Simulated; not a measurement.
# Sb2Na6, HSE06: a self-consistent calculation at fixed positions

Program: an electronic-structure code (development build), plane waves with its own PAW datasets. The cell is a known structure type with other elements put in, then strained and with its atoms displaced. It was generated, and needn't be a real material.

## Input

Lengths are in Å, energies in eV and positions fractional. Keys for the starting density, mixing and convergence are left out.

```yaml
crystal:
  lattice:
    - [5.101272, 0.005297, -0.001935]
    - [-2.546048, 4.510658, 0.052871]
    - [-0.003419, 0.105869, 9.083415]
  atoms:
    - { symbol: Sb, position: [0.352493, 0.695085, 0.25249] }
    - { symbol: Sb, position: [0.677504, 0.380578, 0.760415] }
    - { symbol: Na, position: [0.016075, 0.985513, 0.245093] }
    - { symbol: Na, position: [0.052595, 0.040836, 0.736262] }
    - { symbol: Na, position: [0.355321, 0.7214, 0.593431] }
    - { symbol: Na, position: [0.643178, 0.250752, 0.087559] }
    - { symbol: Na, position: [0.325363, 0.628836, 0.93784] }
    - { symbol: Na, position: [0.652874, 0.247626, 0.427579] }
kpoints:
  mp_grid: { grid: [3, 3, 1], shift: [0, 0, 0] }
magnetization:
  spin_polarized: false
scf:
  occupations: { method: fermi_dirac }
hamiltonian:
  pseudopotentials: { kind: paw }
  xc: hse06
basis:
  ecutwfc: 420
```

## Result

The hybrid ran on the mesh above. Its free energy and density were then corrected to a 4×4×2 mesh, by adding the change that a PBE run showed between the two meshes.

- Free energy: -21900.0596 eV per cell, -2737.5074 eV per atom (its zero depends on the PAW datasets)
- Valence electrons: 84
- k-points at the start of the run: 5
- Spin: not polarised

Electrons near each atom are the smooth valence density's integral over a sphere (radii in Å: Sb 1.40, Na 1.40). The spheres may overlap, only waves up to 11 Å⁻¹ are summed, and the values aren't ionic charges.

| Atom | Electrons |
|---|---|
| Sb 1 | 13.24 |
| Sb 2 | 13.21 |
| Na 3 | 8.38 |
| Na 4 | 8.37 |
| Na 5 | 8.29 |
| Na 6 | 8.33 |
| Na 7 | 8.32 |
| Na 8 | 8.30 |

Long-wave Fourier components of the smooth valence density, as its integral over the cell times exp(-iG·r), in electrons:

| h k l | d, Å | Re | Im |
|---|---|---|---|
| 0 0 1 | 9.082 | 0.63 | -0.29 |
| 0 0 2 | 4.541 | -22.3 | -2.29 |
| 0 1 0 | 4.512 | -4.30 | -0.33 |
| 1 0 0 | 4.445 | -14.7 | -2.63 |
| 1 -1 0 | 4.437 | -14.6 | 0.36 |
| 0 1 1 | 4.079 | 2.93 | -8.56 |
| 1 0 1 | 4.009 | -5.77 | 1.11 |
| 1 -1 -1 | 4.006 | -7.12 | -4.21 |
| 0 1 -1 | 4.004 | -11.9 | 6.03 |
| 1 0 -1 | 3.975 | 5.62 | -2.61 |
| 1 -1 1 | 3.968 | 10.8 | 5.79 |
| 0 1 2 | 3.238 | -4.84 | -7.21 |
| 1 0 2 | 3.193 | -13.2 | 1.65 |
| 1 -1 -2 | 3.193 | -14.9 | 4.26 |

This state isn't known to be the ground state.
